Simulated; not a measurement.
# Li4Mn2Rh2O8, r2SCAN: a self-consistent calculation at fixed positions

Program: an electronic-structure code (development build), plane waves with its own PAW datasets. The cell is a known structure type with other elements put in, at an estimated volume. It was generated, and needn't be a real material.

## Input

Lengths are in Å, energies in eV and positions fractional. Keys for the starting density, mixing and convergence are left out.

```yaml
crystal:
  lattice:
    - [6.178214, 0.0, 0.0]
    - [0.0, 5.252847, 0.0]
    - [0.0, 0.0, 4.862189]
  atoms:
    - { symbol: Li, position: [0.7503, 0.8312, 0.995] }
    - { symbol: Li, position: [0.7497, 0.1688, 0.495] }
    - { symbol: Li, position: [0.2497, 0.8312, 0.995] }
    - { symbol: Li, position: [0.2503, 0.1688, 0.495] }
    - { symbol: Mn, position: [0.5, 0.33172, 0.9968] }
    - { symbol: Mn, position: [0.0, 0.66828, 0.4968] }
    - { symbol: Rh, position: [0.0, 0.3209, 0.9851] }
    - { symbol: Rh, position: [0.5, 0.6791, 0.4851] }
    - { symbol: O, position: [0.5, 0.6868, 0.1569] }
    - { symbol: O, position: [0.0, 0.3132, 0.6569] }
    - { symbol: O, position: [0.5, 0.3867, 0.5804] }
    - { symbol: O, position: [0.0, 0.6133, 0.0804] }
    - { symbol: O, position: [0.7887, 0.1799, 0.0979] }
    - { symbol: O, position: [0.7113, 0.8201, 0.5979] }
    - { symbol: O, position: [0.2113, 0.1799, 0.0979] }
    - { symbol: O, position: [0.2887, 0.8201, 0.5979] }
kpoints:
  mp_grid: { grid: [3, 4, 4], shift: [0.0, 0.5, 0.0] }
magnetization:
  spin_polarized: false
scf:
  occupations: { method: gaussian, width: 0.2514 }
  lower_state_search: "off"
hamiltonian:
  pseudopotentials: { kind: paw }
  xc: r2scan
basis:
  ecutwfc: 500
```

## Result

- Free energy: -25988.0538 eV per cell, -1624.2534 eV per atom (its zero depends on the PAW datasets)
- Energy extrapolated to zero smearing: -25987.9123 eV per cell
- Valence electrons: 124
- k-points at the start of the run: 12
- Spin: not polarised

Electrons near each atom are the smooth valence density's integral over a sphere (radii in Å: Li 1.40, Mn 1.40, Rh 1.40, O 0.95). The spheres may overlap, only waves up to 11 Å⁻¹ are summed, and the values aren't ionic charges.

| Atom | Electrons |
|---|---|
| Li 1 | 3.92 |
| Li 2 | 3.92 |
| Li 3 | 3.92 |
| Li 4 | 3.92 |
| Mn 5 | 14.77 |
| Mn 6 | 14.77 |
| Rh 7 | 20.46 |
| Rh 8 | 20.46 |
| O 9 | 6.09 |
| O 10 | 6.09 |
| O 11 | 6.06 |
| O 12 | 6.06 |
| O 13 | 6.08 |
| O 14 | 6.08 |
| O 15 | 6.08 |
| O 16 | 6.08 |

Long-wave Fourier components of the smooth valence density, as its integral over the cell times exp(-iG·r), in electrons:

| h k l | d, Å | Re | Im |
|---|---|---|---|
| 0 1 0 | 5.253 | -23.5 | 0.00 |
| 1 1 0 | 4.002 | 0.00 | -9.08 |
| 1 -1 0 | 4.002 | 0.00 | 9.08 |
| 1 0 1 | 3.821 | 8.13 | 2.53 |
| 1 0 -1 | 3.821 | 8.13 | -2.53 |
| 0 1 1 | 3.568 | 2.63 | -37.7 |
| 0 1 -1 | 3.568 | -2.63 | -37.7 |
| 1 1 1 | 3.090 | -1.33 | -1.31 |
| 1 1 -1 | 3.090 | -1.33 | 1.31 |
| 1 -1 1 | 3.090 | -1.33 | -1.31 |
| 1 -1 -1 | 3.090 | -1.33 | 1.31 |
| 2 0 0 | 3.089 | 37.0 | 0.00 |
| 2 1 0 | 2.663 | -37.0 | 0.00 |
| 2 -1 0 | 2.663 | -37.0 | 0.00 |

This state isn't known to be the ground state.
